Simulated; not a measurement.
# SbSe4Na3, r2SCAN: a self-consistent calculation at fixed positions

Program: an electronic-structure code (development build), plane waves with its own PAW datasets. The cell matches entry 7222865 of the Crystallography Open Database, at 1.046 times its volume per atom.

## Input

Lengths are in Å, energies in eV and positions fractional. Keys for the starting density, mixing and convergence are left out.

```yaml
crystal:
  lattice:
    - [-3.807371, 3.807371, 3.807371]
    - [3.807371, -3.807371, 3.807371]
    - [3.807371, 3.807371, -3.807371]
  atoms:
    - { symbol: Sb, position: [0.0, 0.0, 0.0] }
    - { symbol: Se, position: [0.3804, 0.3804, 0.3804] }
    - { symbol: Se, position: [0.6196, 0.0, 0.0] }
    - { symbol: Se, position: [0.0, 0.0, 0.6196] }
    - { symbol: Se, position: [0.0, 0.6196, 0.0] }
    - { symbol: Na, position: [0.0, 0.5, 0.5] }
    - { symbol: Na, position: [0.5, 0.0, 0.5] }
    - { symbol: Na, position: [0.5, 0.5, 0.0] }
kpoints:
  mp_grid: { grid: [4, 4, 4], shift: [0.0, 0.0, 0.0] }
magnetization:
  spin_polarized: false
scf:
  occupations: { method: tetrahedron }
  lower_state_search: "off"
hamiltonian:
  pseudopotentials: { kind: paw }
  xc: r2scan
basis:
  ecutwfc: 500
```

## Result

- Free energy: -32884.5086 eV per cell, -4110.5636 eV per atom (its zero depends on the PAW datasets)
- Valence electrons: 106
- k-points at the start of the run: 8
- Spin: not polarised

Electrons near each atom are the smooth valence density's integral over a sphere (radii in Å: Sb 1.40, Se 1.40, Na 1.40). The spheres may overlap, only waves up to 11 Å⁻¹ are summed, and the values aren't ionic charges.

| Atom | Electrons |
|---|---|
| Sb 1 | 13.14 |
| Se 2 | 15.00 |
| Se 3 | 15.00 |
| Se 4 | 15.00 |
| Se 5 | 15.00 |
| Na 6 | 8.18 |
| Na 7 | 8.18 |
| Na 8 | 8.18 |

Long-wave Fourier components of the smooth valence density, as its integral over the cell times exp(-iG·r), in electrons:

| h k l | d, Å | Re | Im |
|---|---|---|---|
| 0 0 1 | 5.384 | 11.9 | 0.00 |
| 0 1 0 | 5.384 | 11.9 | 0.00 |
| 0 1 -1 | 5.384 | 11.9 | 0.00 |
| 1 0 0 | 5.384 | 11.9 | 0.00 |
| 1 0 -1 | 5.384 | 11.9 | 0.00 |
| 1 -1 0 | 5.384 | 11.9 | 0.00 |
| 1 1 -1 | 3.807 | -4.46 | 0.00 |
| 1 -1 1 | 3.807 | -4.46 | 0.00 |
| 1 -1 -1 | 3.807 | -4.46 | 0.00 |
| 0 1 1 | 3.109 | -2.15 | 26.6 |
| 0 1 -2 | 3.109 | -2.15 | 26.6 |
| 0 2 -1 | 3.109 | -2.15 | -26.6 |
| 1 0 1 | 3.109 | -2.15 | 26.6 |
| 1 0 -2 | 3.109 | -2.15 | 26.6 |

This state isn't known to be the ground state.
